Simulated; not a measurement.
# Bi4Ce2Au2, PBE: a self-consistent calculation at fixed positions

Program: an electronic-structure code (development build), plane waves with its own PAW datasets. The cell is strained, with displaced atoms. It was generated, and needn't be a real material.

## Input

Lengths are in Å, energies in eV and positions fractional. Keys for the starting density, mixing and convergence are left out.

```yaml
crystal:
  lattice:
    - [4.551891, 0.074688, 0.011101]
    - [0.074688, 4.521552, -0.033319]
    - [0.023836, -0.071544, 9.530208]
  atoms:
    - { symbol: Bi, position: [0.288135, 0.26072, 0.837229] }
    - { symbol: Bi, position: [0.746319, 0.718213, 0.221863] }
    - { symbol: Ce, position: [0.714835, 0.779923, 0.7429] }
    - { symbol: Ce, position: [0.251667, 0.322707, 0.242371] }
    - { symbol: Bi, position: [0.823442, 0.279094, 0.50305] }
    - { symbol: Bi, position: [0.266803, 0.720107, 0.521074] }
    - { symbol: Au, position: [0.708588, 0.280069, 0.018874] }
    - { symbol: Au, position: [0.241176, 0.825608, 0.96284] }
kpoints:
  mp_grid: { grid: [4, 4, 2], shift: [0.0, 0.5, 0.5] }
magnetization:
  spin_polarized: false
scf:
  occupations: { method: fermi_dirac }
  lower_state_search: "off"
hamiltonian:
  pseudopotentials: { kind: paw }
  xc: pbe
basis:
  ecutwfc: 420
```

## Result

- Free energy: -89036.6287 eV per cell, -11129.5786 eV per atom (its zero depends on the PAW datasets)
- Energy extrapolated to zero smearing: -89036.4365 eV per cell
- Valence electrons: 122
- k-points at the start of the run: 16
- Spin: not polarised

Electrons near each atom are the smooth valence density's integral over a sphere (radii in Å: Bi 1.40, Ce 1.40, Au 1.40). The spheres may overlap, only waves up to 11 Å⁻¹ are summed, and the values aren't ionic charges.

| Atom | Electrons |
|---|---|
| Bi 1 | 13.31 |
| Bi 2 | 13.04 |
| Ce 3 | 9.47 |
| Ce 4 | 9.48 |
| Bi 5 | 13.01 |
| Bi 6 | 13.04 |
| Au 7 | 18.00 |
| Au 8 | 18.13 |

Long-wave Fourier components of the smooth valence density, as its integral over the cell times exp(-iG·r), in electrons:

| h k l | d, Å | Re | Im |
|---|---|---|---|
| 0 0 1 | 9.529 | 17.4 | 2.30 |
| 0 0 2 | 4.765 | 19.5 | 4.56 |
| 1 0 0 | 4.550 | -3.97 | -1.44 |
| 0 1 0 | 4.519 | -4.86 | -0.92 |
| 1 0 1 | 4.114 | 3.58 | -6.07 |
| 0 1 -1 | 4.107 | 6.62 | -13.1 |
| 1 0 -1 | 4.098 | -19.0 | -0.46 |
| 0 1 1 | 4.060 | 6.64 | 1.67 |
| 0 1 -2 | 3.304 | -1.59 | -10.7 |
| 1 0 2 | 3.299 | 20.0 | -4.48 |
| 1 0 -2 | 3.282 | -14.3 | -3.64 |
| 1 1 0 | 3.261 | 13.1 | -5.81 |
| 0 1 2 | 3.255 | 7.48 | -2.94 |
| 0 0 3 | 3.176 | -7.80 | 15.3 |

This state isn't known to be the ground state.
